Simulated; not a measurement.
# MgAlSb5, a composed functional: a self-consistent calculation at fixed positions

Program: an electronic-structure code (development build), plane waves with its own PAW datasets. The cell is a known structure type with other elements put in, at an estimated volume, with no exact symmetry. It was generated, and needn't be a real material.

## Input

Lengths are in Å, energies in eV and positions fractional. Keys for the starting density, mixing and convergence are left out.

```yaml
crystal:
  lattice:
    - [0.09616696, -0.00584781, 4.45612838]
    - [4.70743915, -3.92978577, 2.33175402]
    - [4.42265598, 3.70589692, -2.13448036]
  atoms:
    - { symbol: Mg, position: [0.982514, 0.033726, 0.960513] }
    - { symbol: Al, position: [0.977896, 0.512131, 0.511432] }
    - { symbol: Sb, position: [0.050146, 0.718347, 0.748887] }
    - { symbol: Sb, position: [0.973899, 0.257972, 0.241855] }
    - { symbol: Sb, position: [0.443881, 0.495431, 0.460834] }
    - { symbol: Sb, position: [0.749923, 0.787431, 0.252672] }
    - { symbol: Sb, position: [0.166837, 0.229603, 0.753571] }
kpoints:
  mp_grid: { grid: [5, 3, 3], shift: [0.5, 0.5, 0.0] }
magnetization:
  spin_polarized: false
scf:
  occupations: { method: fermi_dirac, width: 0.0301 }
  lower_state_search: "off"
hamiltonian:
  pseudopotentials: { kind: paw }
  xc: { exchange: r2scan, correlation: pbe }
basis:
  ecutwfc: 500
```

## Result

- Free energy: -34943.4549 eV per cell, -4991.9221 eV per atom (its zero depends on the PAW datasets)
- Energy extrapolated to zero smearing: -34943.4478 eV per cell
- Valence electrons: 88
- k-points at the start of the run: 23
- Spin: not polarised

Electrons near each atom are the smooth valence density's integral over a sphere (radii in Å: Mg 1.40, Al 1.40, Sb 1.40). The spheres may overlap, only waves up to 11 Å⁻¹ are summed, and the values aren't ionic charges.

| Atom | Electrons |
|---|---|
| Mg 1 | 9.69 |
| Al 2 | 5.08 |
| Sb 3 | 13.55 |
| Sb 4 | 13.37 |
| Sb 5 | 13.60 |
| Sb 6 | 13.48 |
| Sb 7 | 13.63 |

Long-wave Fourier components of the smooth valence density, as its integral over the cell times exp(-iG·r), in electrons:

| h k l | d, Å | Re | Im |
|---|---|---|---|
| 0 1 0 | 5.994 | -4.69 | -2.60 |
| 0 0 1 | 5.711 | -5.05 | -0.72 |
| 0 1 1 | 4.558 | 20.8 | -0.89 |
| 1 1 0 | 4.071 | -0.08 | -0.99 |
| 1 0 -1 | 3.935 | -7.32 | -5.49 |
| 1 1 -1 | 3.847 | 10.4 | -6.69 |
| 1 0 0 | 3.843 | 24.9 | -2.80 |
| 0 1 -1 | 3.812 | 18.7 | -4.13 |
| 1 2 0 | 3.034 | -29.0 | -8.76 |
| 0 2 0 | 2.997 | -17.6 | -3.35 |
| 1 1 1 | 2.956 | -9.45 | -3.33 |
| 1 -1 -1 | 2.920 | -15.8 | 3.35 |
| 0 2 1 | 2.872 | 7.78 | -3.79 |
| 0 0 2 | 2.856 | -20.0 | 6.95 |

This state isn't known to be the ground state.
